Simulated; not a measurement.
# Nb4Pt4Si3Ga, a composed functional: a self-consistent calculation at fixed positions

Program: an electronic-structure code (development build), plane waves with its own PAW datasets. The cell is a crystal's, with a point defect. It was generated, and needn't be a real material.

## Input

Lengths are in Å, energies in eV and positions fractional. Keys for the starting density, mixing and convergence are left out.

```yaml
crystal:
  lattice:
    - [6.567159, -0.018422, -0.015112]
    - [-0.010968, 3.961254, 0.067807]
    - [-0.017339, 0.130676, 7.730637]
  atoms:
    - { symbol: Nb, position: [0.030644, 0.206534, 0.173619] }
    - { symbol: Nb, position: [0.461245, 0.725737, 0.665668] }
    - { symbol: Nb, position: [0.542695, 0.238102, 0.331841] }
    - { symbol: Nb, position: [0.966783, 0.767675, 0.83389] }
    - { symbol: Pt, position: [0.154815, 0.270094, 0.555679] }
    - { symbol: Pt, position: [0.358202, 0.748516, 0.073353] }
    - { symbol: Pt, position: [0.637809, 0.271025, 0.945229] }
    - { symbol: Pt, position: [0.847398, 0.756224, 0.443328] }
    - { symbol: Si, position: [0.762648, 0.270272, 0.633335] }
    - { symbol: Si, position: [0.731211, 0.712993, 0.12304] }
    - { symbol: Si, position: [0.277918, 0.299811, 0.877735] }
    - { symbol: Ga, position: [0.241625, 0.714758, 0.375633] }
kpoints:
  mp_grid: { grid: [3, 5, 3], shift: [0.0, 0.5, 0.5] }
magnetization:
  spin_polarized: false
scf:
  occupations: { method: fermi_dirac }
  lower_state_search: "off"
hamiltonian:
  pseudopotentials: { kind: paw }
  xc: { exchange: { rpbe: 0.61, slater: 0.39 }, correlation: lyp }
basis:
  ecutwfc: 420
```

## Result

- Free energy: -73085.3654 eV per cell, -6090.4471 eV per atom (its zero depends on the PAW datasets)
- Energy extrapolated to zero smearing: -73085.2436 eV per cell
- Valence electrons: 149
- k-points at the start of the run: 23
- Spin: not polarised

Electrons near each atom are the smooth valence density's integral over a sphere (radii in Å: Nb 1.40, Pt 1.40, Si 1.40, Ga 1.40). The spheres may overlap, only waves up to 11 Å⁻¹ are summed, and the values aren't ionic charges.

| Atom | Electrons |
|---|---|
| Nb 1 | 11.12 |
| Nb 2 | 11.22 |
| Nb 3 | 11.17 |
| Nb 4 | 11.12 |
| Pt 5 | 17.15 |
| Pt 6 | 17.19 |
| Pt 7 | 17.22 |
| Pt 8 | 17.12 |
| Si 9 | 3.67 |
| Si 10 | 3.83 |
| Si 11 | 3.75 |
| Ga 12 | 12.75 |

Long-wave Fourier components of the smooth valence density, as its integral over the cell times exp(-iG·r), in electrons:

| h k l | d, Å | Re | Im |
|---|---|---|---|
| 0 0 1 | 7.727 | -7.16 | -8.36 |
| 1 0 0 | 6.567 | -1.98 | -8.73 |
| 1 0 -1 | 5.015 | -9.27 | 6.56 |
| 1 0 1 | 4.993 | -21.0 | 6.97 |
| 0 1 0 | 3.959 | -4.03 | 8.68 |
| 0 0 2 | 3.864 | 20.5 | 6.71 |
| 0 1 1 | 3.574 | 3.23 | -8.63 |
| 0 1 -1 | 3.476 | 1.08 | -3.27 |
| 1 -1 0 | 3.399 | -3.70 | 1.76 |
| 1 1 0 | 3.383 | 11.7 | 3.83 |
| 1 0 -2 | 3.337 | 17.1 | -1.12 |
| 1 0 2 | 3.324 | -18.5 | 2.97 |
| 2 0 0 | 3.284 | 0.41 | -0.72 |
| 1 -1 -1 | 3.148 | -20.4 | -11.7 |

This state isn't known to be the ground state.
